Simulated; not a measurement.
# OK2, PBE: a self-consistent calculation at fixed positions

Program: an electronic-structure code (development build), plane waves with its own PAW datasets. The cell matches entry 1010878 of the Crystallography Open Database, at 1.007 times its volume per atom.

## Input

Lengths are in Å, energies in eV and positions fractional. Keys for the starting density, mixing and convergence are left out.

```yaml
crystal:
  lattice:
    - [0.0, 3.22515771, 3.22515771]
    - [3.22515771, 0.0, 3.22515771]
    - [3.22515771, 3.22515771, 0.0]
  atoms:
    - { symbol: O, position: [0.0, 0.0, 0.0] }
    - { symbol: K, position: [0.25, 0.25, 0.25] }
    - { symbol: K, position: [0.75, 0.75, 0.75] }
kpoints:
  mp_grid: { grid: [5, 5, 5], shift: [0.0, 0.0, 0.0] }
magnetization:
  spin_polarized: false
scf:
  occupations: { method: fermi_dirac, width: 0.0215 }
  lower_state_search: "off"
hamiltonian:
  pseudopotentials: { kind: paw }
  xc: pbe
basis:
  ecutwfc: 420
```

## Result

- Free energy: -3643.5710 eV per cell, -1214.5237 eV per atom (its zero depends on the PAW datasets)
- Energy extrapolated to zero smearing: -3643.5710 eV per cell
- Valence electrons: 24
- k-points at the start of the run: 10
- Spin: not polarised

Electrons near each atom are the smooth valence density's integral over a sphere (radii in Å: O 0.95, K 1.40). The spheres may overlap, only waves up to 11 Å⁻¹ are summed, and the values aren't ionic charges.

| Atom | Electrons |
|---|---|
| O 1 | 5.51 |
| K 2 | 7.91 |
| K 3 | 7.91 |

Long-wave Fourier components of the smooth valence density, as its integral over the cell times exp(-iG·r), in electrons:

| h k l | d, Å | Re | Im |
|---|---|---|---|
| 0 0 1 | 3.724 | 5.35 | 0.00 |
| 0 1 0 | 3.724 | 5.35 | 0.00 |
| 1 0 0 | 3.724 | 5.35 | 0.00 |
| 1 1 1 | 3.724 | 5.35 | 0.00 |
| 0 1 1 | 3.225 | -5.95 | 0.00 |
| 1 0 1 | 3.225 | -5.95 | 0.00 |
| 1 1 0 | 3.225 | -5.95 | 0.00 |
| 1 2 1 | 2.280 | 10.8 | 0.00 |
| 2 1 1 | 2.280 | 10.8 | 0.00 |
| 0 1 -1 | 2.280 | 10.8 | 0.00 |
| 1 0 -1 | 2.280 | 10.8 | 0.00 |
| 1 1 2 | 2.280 | 10.8 | 0.00 |
| 1 -1 0 | 2.280 | 10.8 | 0.00 |
| 1 1 -1 | 1.945 | 2.78 | 0.00 |

This state isn't known to be the ground state.
